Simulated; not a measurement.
# PdTm, PBE: a self-consistent calculation at fixed positions

Program: an electronic-structure code (development build), plane waves with its own PAW datasets. The cell is disordered. It was generated, and needn't be a real material.

## Input

Lengths are in Å, energies in eV and positions fractional. Keys for the starting density, mixing and convergence are left out.

```yaml
crystal:
  lattice:
    - [3.065438, -0.218943, -0.25362]
    - [0.466381, 3.160635, -0.494163]
    - [-0.263113, 0.406294, 4.406476]
  atoms:
    - { symbol: Pd, position: [0.975894, 0.623748, 0.663598] }
    - { symbol: Tm, position: [0.603847, 0.214804, 0.089335] }
kpoints:
  mp_grid: { grid: [6, 6, 4], shift: [0.5, 0.0, 0.5] }
magnetization:
  spin_polarized: false
scf:
  occupations: { method: fermi_dirac }
  lower_state_search: "off"
hamiltonian:
  pseudopotentials: { kind: paw }
  xc: pbe
basis:
  ecutwfc: 420
```

## Result

- Free energy: -19885.1273 eV per cell, -9942.5636 eV per atom (its zero depends on the PAW datasets)
- Energy extrapolated to zero smearing: -19884.9334 eV per cell
- Valence electrons: 41
- k-points at the start of the run: 72
- Spin: not polarised

Electrons near each atom are the smooth valence density's integral over a sphere (radii in Å: Pd 1.40, Tm 1.40). The spheres may overlap, only waves up to 11 Å⁻¹ are summed, and the values aren't ionic charges.

| Atom | Electrons |
|---|---|
| Pd 1 | 17.24 |
| Tm 2 | 21.02 |

Long-wave Fourier components of the smooth valence density, as its integral over the cell times exp(-iG·r), in electrons:

| h k l | d, Å | Re | Im |
|---|---|---|---|
| 0 0 1 | 4.377 | 8.34 | 2.56 |
| 0 1 0 | 3.215 | -5.17 | -7.36 |
| 1 0 0 | 3.041 | -1.00 | 11.4 |
| 1 0 -1 | 2.682 | -18.6 | -8.39 |
| 0 1 -1 | 2.667 | 20.5 | -7.78 |
| 0 1 1 | 2.521 | -7.04 | -22.9 |
| 1 0 1 | 2.346 | -10.5 | 19.6 |
| 1 1 0 | 2.300 | -1.72 | 17.2 |
| 0 0 2 | 2.188 | 1.56 | -18.8 |
| 1 1 -1 | 2.174 | 5.97 | 15.8 |
| 1 -1 0 | 2.129 | -14.3 | -14.4 |
| 1 -1 -1 | 1.962 | -6.18 | -4.27 |
| 1 1 1 | 1.921 | 8.83 | -0.79 |
| 1 0 -2 | 1.909 | -14.0 | 0.43 |

This state isn't known to be the ground state.
